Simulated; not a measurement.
# NiCoO2, HSE06: a self-consistent calculation at fixed positions

Program: an electronic-structure code (development build), plane waves with its own PAW datasets. The cell is a known structure type with other elements put in, at an estimated volume. It was generated, and needn't be a real material.

## Input

Lengths are in Å, energies in eV and positions fractional. Keys for the starting density, mixing and convergence are left out.

```yaml
crystal:
  lattice:
    - [1.385105, 2.39907, 0.0]
    - [-1.385105, 2.39907, 0.0]
    - [0.0, -1.59938, 5.803322]
  atoms:
    - { symbol: Ni, position: [0.0, 0.0, 0.0], spin: 2.0 }
    - { symbol: Co, position: [0.5, 0.5, 0.5], spin: -3.0 }
    - { symbol: O, position: [0.11215, 0.11215, 0.33645] }
    - { symbol: O, position: [0.88785, 0.88785, 0.66355] }
kpoints:
  mp_grid: { grid: [7, 7, 3], shift: [0, 0, 0] }
magnetization:
  spin_polarized: true
scf:
  occupations: { method: fermi_dirac }
hamiltonian:
  pseudopotentials: { kind: paw }
  xc: hse06
basis:
  ecutwfc: 420
```

## Result

- Free energy: -12095.6717 eV per cell, -3023.9179 eV per atom (its zero depends on the PAW datasets)
- Energy extrapolated to zero smearing: -12095.6634 eV per cell
- Valence electrons: 47
- k-points at the start of the run: 44
- Spin: collinear
- Total spin moment of the cell: about 1.0 μB

Electrons near each atom are the smooth valence density's integral over a sphere (radii in Å: Ni 1.38, Co 1.39, O 0.95). The spheres may overlap, only waves up to 11 Å⁻¹ are summed, and the values aren't ionic charges. The spin moments are the program's own, from other spheres that don't overlap.

| Atom | Electrons | Spin moment, μB |
|---|---|---|
| Ni 1 | 17.51 | 1.18 |
| Co 2 | 18.50 | -0.01 |
| O 3 | 5.82 | -0.01 |
| O 4 | 5.82 | -0.01 |

Long-wave Fourier components of the smooth valence density, as its integral over the cell times exp(-iG·r), in electrons:

| h k l | d, Å | Re | Im |
|---|---|---|---|
| 0 0 1 | 5.803 | -4.70 | 0.00 |
| 0 0 2 | 2.902 | 21.5 | 0.00 |
| 1 1 -1 | 2.377 | 6.62 | 0.00 |
| 0 1 0 | 2.377 | 6.62 | 0.00 |
| 1 0 0 | 2.377 | 6.66 | 0.00 |
| 1 1 0 | 2.313 | 23.5 | 0.00 |
| 0 1 -1 | 2.313 | 23.5 | 0.00 |
| 1 0 -1 | 2.313 | 23.6 | 0.00 |
| 1 1 -2 | 2.101 | 14.8 | 0.00 |
| 0 1 1 | 2.101 | 14.8 | 0.00 |
| 1 0 1 | 2.101 | 14.8 | 0.00 |
| 1 1 1 | 1.976 | -4.55 | 0.00 |
| 0 1 -2 | 1.976 | -4.55 | 0.00 |
| 1 0 -2 | 1.976 | -4.52 | 0.00 |

This state isn't known to be the ground state. A hybrid can settle in a wrong state on a partly filled d or f shell, so these values are doubtful.
